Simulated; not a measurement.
# P2Cs2O2, PBE: a self-consistent calculation at fixed positions

Program: an electronic-structure code (development build), plane waves with its own PAW datasets. The cell is a known structure type with other elements put in, at an estimated volume. It was generated, and needn't be a real material.

## Input

Lengths are in Å, energies in eV and positions fractional. Keys for the starting density, mixing and convergence are left out.

```yaml
crystal:
  lattice:
    - [4.165472, 0.0, 0.0]
    - [0.0, 4.165472, 0.0]
    - [0.0, 0.0, 8.503208]
  atoms:
    - { symbol: P, position: [0.0, 0.5, 0.15] }
    - { symbol: P, position: [0.5, 0.0, 0.85] }
    - { symbol: Cs, position: [0.0, 0.5, 0.655] }
    - { symbol: Cs, position: [0.5, 0.0, 0.345] }
    - { symbol: O, position: [0.0, 0.0, 0.0] }
    - { symbol: O, position: [0.5, 0.5, 0.0] }
kpoints:
  mp_grid: { grid: [4, 4, 2], shift: [0.0, 0.0, 0.5] }
magnetization:
  spin_polarized: false
scf:
  occupations: { method: methfessel_paxton, width: 0.0224 }
  lower_state_search: "off"
hamiltonian:
  pseudopotentials: { kind: paw }
  xc: pbe
basis:
  ecutwfc: 420
```

## Result

- Free energy: -13980.4539 eV per cell, -2330.0757 eV per atom (its zero depends on the PAW datasets)
- Energy extrapolated to zero smearing: -13980.4539 eV per cell
- Valence electrons: 40
- k-points at the start of the run: 6
- Spin: not polarised

Electrons near each atom are the smooth valence density's integral over a sphere (radii in Å: P 1.39, Cs 1.40, O 0.95). The spheres may overlap, only waves up to 11 Å⁻¹ are summed, and the values aren't ionic charges.

| Atom | Electrons |
|---|---|
| P 1 | 3.89 |
| P 2 | 3.89 |
| Cs 3 | 6.70 |
| Cs 4 | 6.70 |
| O 5 | 5.30 |
| O 6 | 5.30 |

Long-wave Fourier components of the smooth valence density, as its integral over the cell times exp(-iG·r), in electrons:

| h k l | d, Å | Re | Im |
|---|---|---|---|
| 0 0 1 | 8.503 | 8.33 | 0.00 |
| 0 0 2 | 4.252 | 4.73 | 0.00 |
| 0 1 1 | 3.741 | 0.00 | -2.93 |
| 0 1 -1 | 3.741 | 0.00 | 2.93 |
| 1 0 1 | 3.741 | 0.00 | 2.93 |
| 1 0 -1 | 3.741 | 0.00 | -2.93 |
| 0 1 2 | 2.975 | 0.00 | 8.41 |
| 0 1 -2 | 2.975 | 0.00 | -8.41 |
| 1 0 2 | 2.975 | 0.00 | -8.41 |
| 1 0 -2 | 2.975 | 0.00 | 8.41 |
| 1 1 0 | 2.945 | -0.23 | 0.00 |
| 1 -1 0 | 2.945 | -0.23 | 0.00 |
| 0 0 3 | 2.834 | 10.8 | 0.00 |
| 1 1 1 | 2.783 | 9.66 | 0.00 |

This state isn't known to be the ground state.
